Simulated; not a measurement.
# AuCo3B2Pd4Cr4, r2SCAN: a self-consistent calculation at fixed positions

Program: an electronic-structure code (development build), plane waves with its own PAW datasets. The cell is a stack of two films. It was generated, and needn't be a real material.

## Input

Lengths are in Å, energies in eV and positions fractional. Keys for the starting density, mixing and convergence are left out.

```yaml
crystal:
  lattice:
    - [2.895695, -0.044626, 0.010491]
    - [0.071625, -4.661914, -0.152569]
    - [0.049344, 0.447073, 13.374334]
  atoms:
    - { symbol: Au, position: [0.492452, 0.654758, 0.070758] }
    - { symbol: Co, position: [0.047266, 0.379579, 0.23231] }
    - { symbol: Co, position: [0.966393, 0.927569, 0.239907] }
    - { symbol: Co, position: [0.018562, 0.17405, 0.067773] }
    - { symbol: B, position: [0.562255, 0.16965, 0.184429] }
    - { symbol: B, position: [0.543292, 0.620698, 0.284361] }
    - { symbol: Pd, position: [0.94979, 0.636024, 0.563743] }
    - { symbol: Pd, position: [0.005477, 0.605879, 0.869754] }
    - { symbol: Pd, position: [0.026157, 0.077952, 0.460674] }
    - { symbol: Pd, position: [0.013282, 0.168221, 0.768009] }
    - { symbol: Cr, position: [0.463173, 0.627263, 0.417607] }
    - { symbol: Cr, position: [0.397839, 0.629916, 0.705775] }
    - { symbol: Cr, position: [0.51915, 0.115826, 0.614427] }
    - { symbol: Cr, position: [0.428639, 0.113713, 0.905429] }
kpoints:
  mp_grid: { grid: [6, 4, 2], shift: [0.0, 0.0, 0.0] }
magnetization:
  spin_polarized: false
scf:
  occupations: { method: fermi_dirac }
  lower_state_search: "off"
hamiltonian:
  pseudopotentials: { kind: paw }
  xc: r2scan
basis:
  ecutwfc: 500
```

## Result

- Free energy: -70334.1796 eV per cell, -5023.8700 eV per atom (its zero depends on the PAW datasets)
- Energy extrapolated to zero smearing: -70333.8710 eV per cell
- Valence electrons: 204
- k-points at the start of the run: 28
- Spin: not polarised

Electrons near each atom are the smooth valence density's integral over a sphere (radii in Å: Au 1.40, Co 1.39, B 1.15, Pd 1.40, Cr 1.40). The spheres may overlap, only waves up to 11 Å⁻¹ are summed, and the values aren't ionic charges.

| Atom | Electrons |
|---|---|
| Au 1 | 17.84 |
| Co 2 | 18.02 |
| Co 3 | 17.38 |
| Co 4 | 16.91 |
| B 5 | 3.64 |
| B 6 | 3.40 |
| Pd 7 | 17.78 |
| Pd 8 | 17.49 |
| Pd 9 | 17.47 |
| Pd 10 | 17.83 |
| Cr 11 | 13.80 |
| Cr 12 | 13.59 |
| Cr 13 | 13.53 |
| Cr 14 | 13.48 |

Long-wave Fourier components of the smooth valence density, as its integral over the cell times exp(-iG·r), in electrons:

| h k l | d, Å | Re | Im |
|---|---|---|---|
| 0 0 1 | 13.352 | 1.56 | 2.25 |
| 0 0 2 | 6.676 | -3.22 | -12.1 |
| 0 1 0 | 4.652 | 0.52 | -2.65 |
| 0 1 -1 | 4.487 | -3.52 | -8.64 |
| 0 0 3 | 4.451 | -20.4 | 2.81 |
| 0 1 1 | 4.306 | -0.65 | -13.3 |
| 0 1 -2 | 3.942 | 4.29 | 8.10 |
| 0 1 2 | 3.704 | 0.51 | 8.96 |
| 0 0 4 | 3.338 | 9.51 | -3.49 |
| 0 1 -3 | 3.328 | 0.03 | 3.54 |
| 0 1 3 | 3.115 | -4.79 | 5.24 |
| 1 0 0 | 2.895 | 33.4 | -12.2 |
| 1 0 1 | 2.834 | 5.19 | -18.4 |
| 1 0 -1 | 2.824 | -2.98 | 9.58 |

This state isn't known to be the ground state.
